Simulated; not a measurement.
# Re2Si4O10, a composed functional: a self-consistent calculation at fixed positions

Program: an electronic-structure code (development build), plane waves with its own PAW datasets. The cell is a known structure type with other elements put in, at an estimated volume. It was generated, and needn't be a real material.

## Input

Lengths are in Å, energies in eV and positions fractional. Keys for the starting density, mixing and convergence are left out.

```yaml
crystal:
  lattice:
    - [3.189003, 4.110147, 0.0]
    - [3.189003, -4.110147, 0.0]
    - [2.745443, 0.0, -6.035767]
  atoms:
    - { symbol: Re, position: [0.3205, 0.6795, 0.75] }
    - { symbol: Re, position: [0.6795, 0.3205, 0.25] }
    - { symbol: Si, position: [0.0, 0.0, 0.0] }
    - { symbol: Si, position: [0.0, 0.0, 0.5] }
    - { symbol: Si, position: [0.3234, 0.6766, 0.25] }
    - { symbol: Si, position: [0.6766, 0.3234, 0.75] }
    - { symbol: O, position: [0.0649, 0.9351, 0.75] }
    - { symbol: O, position: [0.9351, 0.0649, 0.25] }
    - { symbol: O, position: [0.3539, 0.2503, 0.9087] }
    - { symbol: O, position: [0.7497, 0.6461, 0.5913] }
    - { symbol: O, position: [0.6461, 0.7497, 0.0913] }
    - { symbol: O, position: [0.2503, 0.3539, 0.4087] }
    - { symbol: O, position: [0.2995, 0.8843, 0.3982] }
    - { symbol: O, position: [0.1157, 0.7005, 0.1018] }
    - { symbol: O, position: [0.7005, 0.1157, 0.6018] }
    - { symbol: O, position: [0.8843, 0.2995, 0.8982] }
kpoints:
  mp_grid: { grid: [4, 4, 3], shift: [0.0, 0.0, 0.0] }
magnetization:
  spin_polarized: false
scf:
  occupations: { method: methfessel_paxton, width: 0.2402 }
  lower_state_search: "off"
hamiltonian:
  pseudopotentials: { kind: paw }
  xc: { exchange: { slater: 0.59, pbe: 0.41 }, correlation: pbe }
total_charge: 2
basis:
  ecutwfc: 420
```

## Result

- Free energy: -29353.7537 eV per cell, -1834.6096 eV per atom (its zero depends on the PAW datasets)
- Energy extrapolated to zero smearing: -29353.7646 eV per cell
- Valence electrons: 104
- k-points at the start of the run: 17
- Spin: not polarised

Electrons near each atom are the smooth valence density's integral over a sphere (radii in Å: Re 1.40, Si 1.40, O 0.95). The spheres may overlap, only waves up to 11 Å⁻¹ are summed, and the values aren't ionic charges.

| Atom | Electrons |
|---|---|
| Re 1 | 13.14 |
| Re 2 | 13.14 |
| Si 3 | 6.00 |
| Si 4 | 6.00 |
| Si 5 | 7.02 |
| Si 6 | 7.02 |
| O 7 | 5.84 |
| O 8 | 5.84 |
| O 9 | 5.81 |
| O 10 | 5.81 |
| O 11 | 5.81 |
| O 12 | 5.81 |
| O 13 | 5.79 |
| O 14 | 5.79 |
| O 15 | 5.79 |
| O 16 | 5.79 |

Long-wave Fourier components of the smooth valence density, as its integral over the cell times exp(-iG·r), in electrons:

| h k l | d, Å | Re | Im |
|---|---|---|---|
| 0 1 0 | 4.742 | 0.58 | 0.00 |
| 1 0 0 | 4.742 | 0.58 | 0.00 |
| 0 1 1 | 4.551 | -12.7 | 0.00 |
| 1 0 1 | 4.551 | 12.7 | 0.00 |
| 1 -1 0 | 4.110 | -5.94 | 0.00 |
| 1 -1 1 | 3.397 | -4.64 | 0.00 |
| 1 -1 -1 | 3.397 | 4.64 | 0.00 |
| 0 1 -1 | 3.235 | 4.71 | 0.00 |
| 1 0 -1 | 3.235 | -4.71 | 0.00 |
| 0 1 2 | 3.057 | 17.3 | 0.00 |
| 1 0 2 | 3.057 | 17.3 | 0.00 |
| 0 0 2 | 3.018 | -13.0 | 0.00 |
| 1 1 0 | 2.903 | 20.8 | 0.00 |
| 1 1 2 | 2.732 | -20.8 | 0.00 |

This state isn't known to be the ground state.
